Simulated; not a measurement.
# C4NH9, r2SCAN: a self-consistent calculation at fixed positions

Program: an electronic-structure code (development build), plane waves with its own PAW datasets. The system is an isolated atom, molecule or cluster in a periodic box.

## Input

Lengths are in Å, energies in eV and positions fractional. Keys for the starting density, mixing and convergence are left out.

```yaml
crystal:
  lattice:
    - [15.913749, 0.0, 0.0]
    - [0.0, 16.591825, 0.0]
    - [0.0, 0.0, 15.011045]
  atoms:
    - { symbol: C, position: [0.425904766, 0.4668389, 0.561483468] }
    - { symbol: "N", position: [0.436010587, 0.389575312, 0.556020611] }
    - { symbol: C, position: [0.501362356, 0.52139227, 0.555323643] }
    - { symbol: C, position: [0.50048265, 0.560242833, 0.470822176] }
    - { symbol: C, position: [0.590957529, 0.598567128, 0.454210246] }
    - { symbol: H, position: [0.365572675, 0.49605982, 0.568817545] }
    - { symbol: H, position: [0.381628029, 0.350632431, 0.559283423] }
    - { symbol: H, position: [0.507027866, 0.558941678, 0.612443247] }
    - { symbol: H, position: [0.556600537, 0.484664022, 0.560672981] }
    - { symbol: H, position: [0.463471148, 0.606863034, 0.471795594] }
    - { symbol: H, position: [0.4800518, 0.527504827, 0.412480551] }
    - { symbol: H, position: [0.634427325, 0.551656053, 0.46500866] }
    - { symbol: H, position: [0.597042257, 0.614055574, 0.387556753] }
    - { symbol: H, position: [0.600442001, 0.649367569, 0.491287265] }
kpoints:
  mp_grid: { grid: [1, 1, 1], shift: [0.0, 0.0, 0.0] }
magnetization:
  spin_polarized: false
scf:
  occupations: { method: fermi_dirac }
  lower_state_search: "off"
hamiltonian:
  pseudopotentials: { kind: paw }
  xc: r2scan
basis:
  ecutwfc: 500
```

## Result

- Free energy: -1535.1896 eV per cell, -109.6564 eV per atom (its zero depends on the PAW datasets)
- Energy extrapolated to zero smearing: -1535.1896 eV per cell
- Valence electrons: 30
- k-points at the start of the run: 1
- Spin: not polarised

Electrons near each atom are the smooth valence density's integral over a sphere (radii in Å: C 1.06, N 1.02, H 0.66). The spheres may overlap, only waves up to 11 Å⁻¹ are summed, and the values aren't ionic charges.

| Atom | Electrons |
|---|---|
| C 1 | 4.76 |
| N 2 | 5.29 |
| C 3 | 4.91 |
| C 4 | 4.89 |
| C 5 | 4.74 |
| H 6 | 0.90 |
| H 7 | 0.86 |
| H 8 | 0.91 |
| H 9 | 0.91 |
| H 10 | 1.06 |
| H 11 | 0.90 |
| H 12 | 0.93 |
| H 13 | 0.95 |
| H 14 | 0.97 |

Long-wave Fourier components of the smooth valence density, as its integral over the cell times exp(-iG·r), in electrons:

| h k l | d, Å | Re | Im |
|---|---|---|---|
| 0 1 0 | 16.592 | -25.8 | 2.16 |
| 1 0 0 | 15.914 | -26.7 | -0.93 |
| 0 0 1 | 15.011 | -27.5 | 2.85 |
| 1 1 0 | 11.485 | 18.9 | -0.95 |
| 1 -1 0 | 11.485 | 27.3 | 2.84 |
| 0 1 1 | 11.131 | 26.6 | -4.69 |
| 0 1 -1 | 11.131 | 20.7 | 0.65 |
| 1 0 1 | 10.920 | 27.2 | -1.85 |
| 1 0 -1 | 10.920 | 21.8 | 3.47 |
| 1 1 1 | 9.121 | -22.0 | 3.32 |
| 1 1 -1 | 9.121 | -12.6 | -1.42 |
| 1 -1 1 | 9.121 | -24.7 | -0.01 |
| 1 -1 -1 | 9.121 | -25.3 | -5.19 |
| 0 2 0 | 8.296 | 15.7 | -3.93 |

This state isn't known to be the ground state.
